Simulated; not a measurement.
# Mg4Sn4Sr4, a composed functional: a self-consistent calculation at fixed positions

Program: an electronic-structure code (development build), plane waves with its own PAW datasets. The cell is strained, with displaced atoms. It was generated, and needn't be a real material.

## Input

Lengths are in Å, energies in eV and positions fractional. Keys for the starting density, mixing and convergence are left out.

```yaml
crystal:
  lattice:
    - [8.150944, 0.020307, 0.01774]
    - [0.012214, 4.756219, 0.049115]
    - [0.018976, 0.087349, 8.740425]
  atoms:
    - { symbol: Mg, position: [0.660761, 0.296924, 0.079379] }
    - { symbol: Mg, position: [0.839778, 0.660184, 0.533535] }
    - { symbol: Mg, position: [0.097878, 0.281671, 0.416842] }
    - { symbol: Mg, position: [0.358322, 0.722024, 0.954475] }
    - { symbol: Sn, position: [0.28724, 0.20837, 0.099632] }
    - { symbol: Sn, position: [0.22444, 0.805927, 0.584027] }
    - { symbol: Sn, position: [0.744304, 0.254423, 0.420789] }
    - { symbol: Sn, position: [0.675037, 0.781347, 0.941143] }
    - { symbol: Sr, position: [0.491389, 0.196551, 0.711025] }
    - { symbol: Sr, position: [0.954395, 0.698929, 0.198087] }
    - { symbol: Sr, position: [0.981803, 0.235959, 0.845858] }
    - { symbol: Sr, position: [0.509895, 0.696664, 0.298548] }
kpoints:
  mp_grid: { grid: [3, 4, 2], shift: [0.0, 0.5, 0.5] }
magnetization:
  spin_polarized: false
scf:
  occupations: { method: gaussian, width: 0.0112 }
  lower_state_search: "off"
hamiltonian:
  pseudopotentials: { kind: paw }
  xc:
    exchange: { pbe: { weight: 1.0, kappa: 1.149, mu: 0.2135 } }
    correlation: pbesol
basis:
  ecutwfc: 420
```

## Result

- Free energy: -46049.6525 eV per cell, -3837.4710 eV per atom (its zero depends on the PAW datasets)
- Energy extrapolated to zero smearing: -46049.6525 eV per cell
- Valence electrons: 136
- k-points at the start of the run: 12
- Spin: not polarised

Electrons near each atom are the smooth valence density's integral over a sphere (radii in Å: Mg 1.40, Sn 1.40, Sr 1.40). The spheres may overlap, only waves up to 11 Å⁻¹ are summed, and the values aren't ionic charges.

| Atom | Electrons |
|---|---|
| Mg 1 | 9.12 |
| Mg 2 | 9.13 |
| Mg 3 | 8.94 |
| Mg 4 | 9.09 |
| Sn 5 | 12.40 |
| Sn 6 | 12.31 |
| Sn 7 | 12.57 |
| Sn 8 | 12.55 |
| Sr 9 | 8.08 |
| Sr 10 | 8.12 |
| Sr 11 | 8.02 |
| Sr 12 | 8.13 |

Long-wave Fourier components of the smooth valence density, as the integral over the cell of the density times exp(-iG·r), in electrons:

| h k l | d, Å | Re | Im |
|---|---|---|---|
| 0 0 1 | 8.739 | 2.96 | -8.15 |
| 1 0 0 | 8.151 | -5.90 | 5.68 |
| 1 0 1 | 5.973 | -13.4 | -3.43 |
| 1 0 -1 | 5.948 | -22.8 | 0.42 |
| 0 1 0 | 4.755 | -3.12 | -1.69 |
| 0 0 2 | 4.370 | 26.5 | 0.84 |
| 0 1 1 | 4.213 | -5.17 | 9.36 |
| 0 1 -1 | 4.142 | 11.7 | -6.95 |
| 1 1 0 | 4.116 | -1.95 | -13.6 |
| 1 -1 0 | 4.099 | -5.61 | -4.39 |
| 2 0 0 | 4.075 | -17.6 | -2.70 |
| 1 0 2 | 3.858 | -15.9 | 8.35 |
| 1 0 -2 | 3.844 | 17.2 | 1.20 |
| 1 1 1 | 3.753 | -8.58 | 2.82 |

This state isn't known to be the ground state.
